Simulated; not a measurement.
# BaTiO3, r2SCAN with spin-orbit coupling: a self-consistent calculation at fixed positions

Program: an electronic-structure code (development build), plane waves with its own PAW datasets. The cell is strained, with displaced atoms. It was generated, and needn't be a real material.

## Input

Lengths are in Å, energies in eV and positions fractional. Keys for the starting density, mixing and convergence are left out.

```yaml
crystal:
  lattice:
    - [3.975504, 0.010509, -0.011811]
    - [0.010509, 3.976893, -0.013328]
    - [-0.011907, -0.013436, 3.922713]
  atoms:
    - { symbol: Ba, position: [0.01299, 0.009076, 0.000836] }
    - { symbol: Ti, position: [0.496509, 0.505574, 0.512384], spin: 1, spin_axis: [-0.00304, -0.00343, 0.99999] }
    - { symbol: O, position: [0.491318, 0.496272, 0.976543] }
    - { symbol: O, position: [0.495541, 0.004276, 0.493332] }
    - { symbol: O, position: [0.001258, 0.502243, 0.501737] }
kpoints:
  mp_grid: { grid: [5, 5, 5], shift: [0.0, 0.0, 0.0] }
magnetization:
  noncollinear: true
  spin_orbit: true
scf:
  occupations: { method: fermi_dirac }
hamiltonian:
  pseudopotentials: { kind: paw_fr }
  xc: r2scan
basis:
  ecutwfc: 500
```

## Result

- Free energy: -10169.4206 eV per cell, -2033.8841 eV per atom (its zero depends on the PAW datasets)
- Energy extrapolated to zero smearing: -10169.4206 eV per cell
- Valence electrons: 40
- k-points at the start of the run: 125
- Spin: spinor wavefunctions, with every site's spin moment under 0.01 μB

Electrons near each atom are the smooth valence density's integral over a sphere (radii in Å: Ba 1.40, Ti 1.40, O 0.95). The spheres may overlap, only waves up to 11 Å⁻¹ are summed, and the values aren't ionic charges.

| Atom | Electrons |
|---|---|
| Ba 1 | 7.46 |
| Ti 2 | 11.94 |
| O 3 | 5.79 |
| O 4 | 5.76 |
| O 5 | 5.77 |

Long-wave Fourier components of the smooth valence density, as its integral over the cell times exp(-iG·r), in electrons:

| h k l | d, Å | Re | Im |
|---|---|---|---|
| 0 1 0 | 3.977 | -8.51 | -0.19 |
| 1 0 0 | 3.975 | -8.51 | -1.09 |
| 0 0 1 | 3.923 | -8.56 | 1.26 |
| 1 1 0 | 2.819 | 5.41 | -0.07 |
| 1 -1 0 | 2.804 | 5.39 | 0.19 |
| 0 1 -1 | 2.802 | 5.44 | 0.98 |
| 1 0 -1 | 2.801 | 5.38 | 0.81 |
| 1 0 1 | 2.784 | 5.41 | -1.14 |
| 0 1 1 | 2.783 | 5.36 | -1.88 |
| 1 1 -1 | 2.299 | 7.06 | -1.06 |
| 1 -1 1 | 2.282 | 6.90 | 1.06 |
| 1 -1 -1 | 2.281 | 7.00 | -1.12 |
| 1 1 1 | 2.279 | 6.87 | 1.13 |
| 0 2 0 | 1.988 | 14.7 | -0.53 |

This state isn't known to be the ground state.
